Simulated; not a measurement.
# GaRb2I6, r2SCAN: a self-consistent calculation at fixed positions

Program: an electronic-structure code (development build), plane waves with its own PAW datasets. The cell is a known structure type with other elements put in, at an estimated volume. It was generated, and needn't be a real material.

## Input

Lengths are in Å, energies in eV and positions fractional. Keys for the starting density, mixing and convergence are left out.

```yaml
crystal:
  lattice:
    - [0.0, 5.753223, 5.753223]
    - [5.753223, 0.0, 5.753223]
    - [5.753223, 5.753223, 0.0]
  atoms:
    - { symbol: Ga, position: [0.0, 0.0, 0.0] }
    - { symbol: Rb, position: [0.25, 0.25, 0.25] }
    - { symbol: Rb, position: [0.75, 0.75, 0.75] }
    - { symbol: I, position: [0.755, 0.245, 0.245] }
    - { symbol: I, position: [0.245, 0.755, 0.245] }
    - { symbol: I, position: [0.245, 0.755, 0.755] }
    - { symbol: I, position: [0.755, 0.245, 0.755] }
    - { symbol: I, position: [0.245, 0.245, 0.755] }
    - { symbol: I, position: [0.755, 0.755, 0.245] }
kpoints:
  mp_grid: { grid: [3, 3, 3], shift: [0.0, 0.0, 0.0] }
magnetization:
  spin_polarized: false
scf:
  occupations: { method: fermi_dirac }
  lower_state_search: "off"
hamiltonian:
  pseudopotentials: { kind: paw }
  xc: r2scan
basis:
  ecutwfc: 500
```

## Result

- Free energy: -55522.8208 eV per cell, -6169.2023 eV per atom (its zero depends on the PAW datasets)
- Energy extrapolated to zero smearing: -55522.7140 eV per cell
- Valence electrons: 133
- k-points at the start of the run: 4
- Spin: not polarised

Electrons near each atom are the smooth valence density's integral over a sphere (radii in Å: Ga 1.40, Rb 1.40, I 1.40). The spheres may overlap, only waves up to 11 Å⁻¹ are summed, and the values aren't ionic charges.

| Atom | Electrons |
|---|---|
| Ga 1 | 11.73 |
| Rb 2 | 7.42 |
| Rb 3 | 7.42 |
| I 4 | 15.06 |
| I 5 | 15.06 |
| I 6 | 15.06 |
| I 7 | 15.06 |
| I 8 | 15.06 |
| I 9 | 15.06 |

Long-wave Fourier components of the smooth valence density, as its integral over the cell times exp(-iG·r), in electrons:

| h k l | d, Å | Re | Im |
|---|---|---|---|
| 0 0 1 | 6.643 | 14.6 | 0.00 |
| 0 1 0 | 6.643 | 14.6 | 0.00 |
| 1 0 0 | 6.643 | 14.6 | 0.00 |
| 1 1 1 | 6.643 | 14.6 | 0.00 |
| 0 1 1 | 5.753 | 26.7 | 0.00 |
| 1 0 1 | 5.753 | 26.7 | 0.00 |
| 1 1 0 | 5.753 | 26.7 | 0.00 |
| 0 1 -1 | 4.068 | -3.61 | 0.00 |
| 1 0 -1 | 4.068 | -3.61 | 0.00 |
| 1 1 2 | 4.068 | -3.61 | 0.00 |
| 1 2 1 | 4.068 | -3.61 | 0.00 |
| 1 -1 0 | 4.068 | -3.61 | 0.00 |
| 2 1 1 | 4.068 | -3.61 | 0.00 |
| 0 1 2 | 3.469 | 8.93 | 0.00 |

This state isn't known to be the ground state.
